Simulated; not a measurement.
# NiV2Se4, a composed functional: a self-consistent calculation at fixed positions

Program: an electronic-structure code (development build), plane waves with its own PAW datasets. The cell is strained, with displaced atoms. It was generated, and needn't be a real material.

## Input

Lengths are in Å, energies in eV and positions fractional. Keys for the starting density, mixing and convergence are left out.

```yaml
crystal:
  lattice:
    - [-0.01163, 3.414634, -0.017925]
    - [3.087501, -1.717708, 0.019431]
    - [0.264035, 0.059194, -12.020013]
  atoms:
    - { symbol: Ni, position: [0.019944, 0.050998, 0.009836] }
    - { symbol: V, position: [0.984636, 0.947009, 0.752192] }
    - { symbol: V, position: [0.994749, 0.058286, 0.255091] }
    - { symbol: Se, position: [0.346596, 0.665733, 0.628611] }
    - { symbol: Se, position: [0.684476, 0.338955, 0.378212] }
    - { symbol: Se, position: [0.312928, 0.640866, 0.10696] }
    - { symbol: Se, position: [0.692741, 0.343291, 0.883896] }
kpoints:
  mp_grid: { grid: [6, 6, 2], shift: [0.0, 0.0, 0.5] }
magnetization:
  spin_polarized: false
scf:
  occupations: { method: fermi_dirac }
  lower_state_search: "off"
hamiltonian:
  pseudopotentials: { kind: paw }
  xc:
    exchange: { pbe: { weight: 1.0, kappa: 1.165, mu: 0.1712 } }
    correlation: lyp
basis:
  ecutwfc: 420
```

## Result

- Free energy: -33408.4058 eV per cell, -4772.6294 eV per atom (its zero depends on the PAW datasets)
- Energy extrapolated to zero smearing: -33408.2935 eV per cell
- Valence electrons: 108
- k-points at the start of the run: 36
- Spin: not polarised

Electrons near each atom are the smooth valence density's integral over a sphere (radii in Å: Ni 1.38, V 1.40, Se 1.40). The spheres may overlap, only waves up to 11 Å⁻¹ are summed, and the values aren't ionic charges.

| Atom | Electrons |
|---|---|
| Ni 1 | 18.02 |
| V 2 | 12.29 |
| V 3 | 12.19 |
| Se 4 | 15.09 |
| Se 5 | 15.09 |
| Se 6 | 15.39 |
| Se 7 | 15.29 |

Long-wave Fourier components of the smooth valence density, as its integral over the cell times exp(-iG·r), in electrons:

| h k l | d, Å | Re | Im |
|---|---|---|---|
| 0 0 1 | 12.020 | 19.1 | 0.07 |
| 0 0 2 | 6.010 | -1.49 | -0.73 |
| 0 0 3 | 4.007 | 20.7 | -5.12 |
| 0 1 0 | 3.081 | 4.42 | -5.12 |
| 0 0 4 | 3.005 | -12.4 | -5.41 |
| 0 1 1 | 2.998 | 2.85 | -4.58 |
| 1 -1 0 | 2.995 | 6.90 | 5.63 |
| 1 0 0 | 2.978 | 11.5 | 0.56 |
| 0 1 -1 | 2.971 | 18.7 | -3.77 |
| 1 -1 -1 | 2.907 | 8.06 | 3.56 |
| 1 -1 1 | 2.906 | 15.7 | 2.56 |
| 1 0 1 | 2.903 | 14.1 | -5.18 |
| 1 0 -1 | 2.878 | 14.6 | -0.68 |
| 0 1 2 | 2.763 | 29.1 | -4.22 |

This state isn't known to be the ground state.
